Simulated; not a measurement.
# Pb2Cs2Br6O, LDA: a self-consistent calculation at fixed positions

Program: an electronic-structure code (development build), plane waves with its own PAW datasets. The cell is a crystal's, with a point defect. It was generated, and needn't be a real material.

## Input

Lengths are in Å, energies in eV and positions fractional. Keys for the starting density, mixing and convergence are left out.

```yaml
crystal:
  lattice:
    - [11.510331, 0.062961, 0.028477]
    - [0.031481, 5.60065, -0.058897]
    - [0.014238, -0.058897, 5.523963]
  atoms:
    - { symbol: Pb, position: [0.249769, 0.505124, 0.514835] }
    - { symbol: Pb, position: [0.761684, 0.526544, 0.518077] }
    - { symbol: Cs, position: [0.005785, 0.003155, 0.981141] }
    - { symbol: Cs, position: [0.494351, 0.019638, 0.020875] }
    - { symbol: Br, position: [0.010716, 0.514988, 0.537219] }
    - { symbol: Br, position: [0.489296, 0.527595, 0.538424] }
    - { symbol: Br, position: [0.240343, 0.996357, 0.492813] }
    - { symbol: Br, position: [0.743197, 0.958339, 0.491028] }
    - { symbol: Br, position: [0.240567, 0.549958, 0.022444] }
    - { symbol: Br, position: [0.738072, 0.504186, 0.017052] }
    - { symbol: O, position: [0.129911, 0.772159, 0.554852] }
kpoints:
  mp_grid: { grid: [2, 3, 3], shift: [0.5, 0.5, 0.5] }
magnetization:
  spin_polarized: false
scf:
  occupations: { method: fermi_dirac, width: 0.0247 }
  lower_state_search: "off"
hamiltonian:
  pseudopotentials: { kind: paw }
  xc: lda
total_charge: -2
basis:
  ecutwfc: 420
```

## Result

- Free energy: -50924.2758 eV per cell, -4629.4796 eV per atom (its zero depends on the PAW datasets)
- Energy extrapolated to zero smearing: -50924.2698 eV per cell
- Valence electrons: 96
- k-points at the start of the run: 9
- Spin: not polarised

Electrons near each atom are the smooth valence density's integral over a sphere (radii in Å: Pb 1.40, Cs 1.40, Br 1.40, O 0.95). The spheres may overlap, only waves up to 11 Å⁻¹ are summed, and the values aren't ionic charges.

| Atom | Electrons |
|---|---|
| Pb 1 | 12.38 |
| Pb 2 | 12.25 |
| Cs 3 | 6.70 |
| Cs 4 | 6.69 |
| Br 5 | 6.34 |
| Br 6 | 6.14 |
| Br 7 | 6.56 |
| Br 8 | 6.25 |
| Br 9 | 6.19 |
| Br 10 | 6.18 |
| O 11 | 5.84 |

Long-wave Fourier components of the smooth valence density, as its integral over the cell times exp(-iG·r), in electrons:

| h k l | d, Å | Re | Im |
|---|---|---|---|
| 1 0 0 | 11.510 | 5.06 | -5.83 |
| 2 0 0 | 5.755 | -21.5 | -6.51 |
| 0 1 0 | 5.599 | -20.2 | 11.6 |
| 0 0 1 | 5.523 | -26.3 | 4.82 |
| 1 1 0 | 5.058 | 2.74 | 3.40 |
| 1 -1 0 | 5.013 | -2.85 | -4.61 |
| 1 0 1 | 4.990 | -3.27 | 6.77 |
| 1 0 -1 | 4.969 | -5.56 | 1.26 |
| 2 1 0 | 4.036 | 24.8 | -6.11 |
| 2 0 1 | 3.995 | 21.4 | 4.46 |
| 2 -1 0 | 3.991 | 14.3 | 2.41 |
| 0 1 -1 | 3.974 | 20.7 | -4.79 |
| 2 0 -1 | 3.974 | 18.4 | 1.60 |
| 0 1 1 | 3.891 | 16.4 | -11.0 |

This state isn't known to be the ground state.
